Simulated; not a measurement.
# Ti4O6, r2SCAN: a self-consistent calculation at fixed positions

Program: an electronic-structure code (development build), plane waves with its own PAW datasets. The cell matches entry 9008082 of the Crystallography Open Database, at 1.022 times its volume per atom.

## Input

Lengths are in Å, energies in eV and positions fractional. Keys for the starting density, mixing and convergence are left out.

```yaml
crystal:
  lattice:
    - [5.185919, 0.0, 0.0]
    - [-2.592959, 1.497047, 4.579935]
    - [2.592959, -4.491142, 0.0]
  atoms:
    - { symbol: Ti, position: [0.345, 0.035, 0.345] }
    - { symbol: Ti, position: [0.155, 0.465, 0.155] }
    - { symbol: Ti, position: [0.655, 0.965, 0.655] }
    - { symbol: Ti, position: [0.845, 0.535, 0.845] }
    - { symbol: O, position: [0.567, 0.75, 0.25] }
    - { symbol: O, position: [0.25, 0.75, 0.933] }
    - { symbol: O, position: [0.933, 0.75, 0.567] }
    - { symbol: O, position: [0.433, 0.25, 0.75] }
    - { symbol: O, position: [0.75, 0.25, 0.067] }
    - { symbol: O, position: [0.067, 0.25, 0.433] }
kpoints:
  mp_grid: { grid: [4, 4, 4], shift: [0.0, 0.0, 0.0] }
magnetization:
  spin_polarized: false
scf:
  occupations: { method: fermi_dirac }
  lower_state_search: "off"
hamiltonian:
  pseudopotentials: { kind: paw }
  xc: r2scan
basis:
  ecutwfc: 500
```

## Result

- Free energy: -13445.0162 eV per cell, -1344.5016 eV per atom (its zero depends on the PAW datasets)
- Energy extrapolated to zero smearing: -13444.9665 eV per cell
- Valence electrons: 84
- k-points at the start of the run: 13
- Spin: not polarised

Electrons near each atom are the smooth valence density's integral over a sphere (radii in Å: Ti 1.40, O 0.95). The spheres may overlap, only waves up to 11 Å⁻¹ are summed, and the values aren't ionic charges.

| Atom | Electrons |
|---|---|
| Ti 1 | 11.46 |
| Ti 2 | 11.46 |
| Ti 3 | 11.46 |
| Ti 4 | 11.46 |
| O 5 | 5.79 |
| O 6 | 5.79 |
| O 7 | 5.79 |
| O 8 | 5.79 |
| O 9 | 5.79 |
| O 10 | 5.79 |

Long-wave Fourier components of the smooth valence density, as its integral over the cell times exp(-iG·r), in electrons:

| h k l | d, Å | Re | Im |
|---|---|---|---|
| 1 0 1 | 3.759 | -14.2 | 0.00 |
| 0 1 -1 | 3.759 | -14.2 | 0.00 |
| 1 -1 0 | 3.759 | -14.2 | 0.00 |
| 1 1 0 | 2.728 | -17.7 | 0.00 |
| 1 -2 1 | 2.728 | -17.7 | 0.00 |
| 0 1 1 | 2.728 | -17.7 | 0.00 |
| 2 -1 1 | 2.593 | 13.7 | 0.00 |
| 1 0 -1 | 2.593 | 13.7 | 0.00 |
| 1 -1 2 | 2.593 | 13.7 | 0.00 |
| 0 2 0 | 2.290 | -1.31 | 0.00 |
| 2 0 1 | 2.256 | -18.3 | 0.00 |
| 2 -2 1 | 2.256 | 18.3 | 0.00 |
| 1 1 -1 | 2.256 | 18.3 | 0.00 |
| 1 -2 2 | 2.256 | -18.3 | 0.00 |

This state isn't known to be the ground state.
